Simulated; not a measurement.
# In2I2Cl2, PBE: a self-consistent calculation at fixed positions

Program: an electronic-structure code (development build), plane waves with its own PAW datasets. The cell is a known structure type with other elements put in, at an estimated volume. It was generated, and needn't be a real material.

## Input

Lengths are in Å, energies in eV and positions fractional. Keys for the starting density, mixing and convergence are left out.

```yaml
crystal:
  lattice:
    - [4.44975, 0.0, 0.0]
    - [0.0, 4.44975, 0.0]
    - [0.0, 0.0, 9.240996]
  atoms:
    - { symbol: In, position: [0.25, 0.25, 0.16392] }
    - { symbol: In, position: [0.75, 0.75, 0.83608] }
    - { symbol: I, position: [0.25, 0.25, 0.66297] }
    - { symbol: I, position: [0.75, 0.75, 0.33703] }
    - { symbol: Cl, position: [0.75, 0.25, 0.0] }
    - { symbol: Cl, position: [0.25, 0.75, 0.0] }
kpoints:
  mp_grid: { grid: [4, 4, 2], shift: [0.5, 0.5, 0.5] }
magnetization:
  spin_polarized: false
scf:
  occupations: { method: fermi_dirac }
  lower_state_search: "off"
hamiltonian:
  pseudopotentials: { kind: paw }
  xc: pbe
basis:
  ecutwfc: 420
```

## Result

- Free energy: -28383.0702 eV per cell, -4730.5117 eV per atom (its zero depends on the PAW datasets)
- Energy extrapolated to zero smearing: -28383.0075 eV per cell
- Valence electrons: 74
- k-points at the start of the run: 3
- Spin: not polarised

Electrons near each atom are the smooth valence density's integral over a sphere (radii in Å: In 1.40, I 1.40, Cl 1.28). The spheres may overlap, only waves up to 11 Å⁻¹ are summed, and the values aren't ionic charges.

| Atom | Electrons |
|---|---|
| In 1 | 11.24 |
| In 2 | 11.24 |
| I 3 | 15.00 |
| I 4 | 15.00 |
| Cl 5 | 6.28 |
| Cl 6 | 6.28 |

Long-wave Fourier components of the smooth valence density, as its integral over the cell times exp(-iG·r), in electrons:

| h k l | d, Å | Re | Im |
|---|---|---|---|
| 0 0 1 | 9.241 | 8.71 | 0.00 |
| 0 0 2 | 4.620 | -11.2 | 0.00 |
| 0 1 1 | 4.009 | 5.50 | 0.00 |
| 0 1 -1 | 4.009 | -5.50 | 0.00 |
| 1 0 1 | 4.009 | 5.50 | 0.00 |
| 1 0 -1 | 4.009 | -5.50 | 0.00 |
| 0 1 2 | 3.205 | -32.8 | 0.00 |
| 0 1 -2 | 3.205 | 32.8 | 0.00 |
| 1 0 2 | 3.205 | -32.8 | 0.00 |
| 1 0 -2 | 3.205 | 32.8 | 0.00 |
| 1 1 0 | 3.146 | -29.2 | 0.00 |
| 1 -1 0 | 3.146 | 29.2 | 0.00 |
| 0 0 3 | 3.080 | 12.4 | 0.00 |
| 1 1 1 | 2.978 | 9.69 | 0.00 |

This state isn't known to be the ground state.
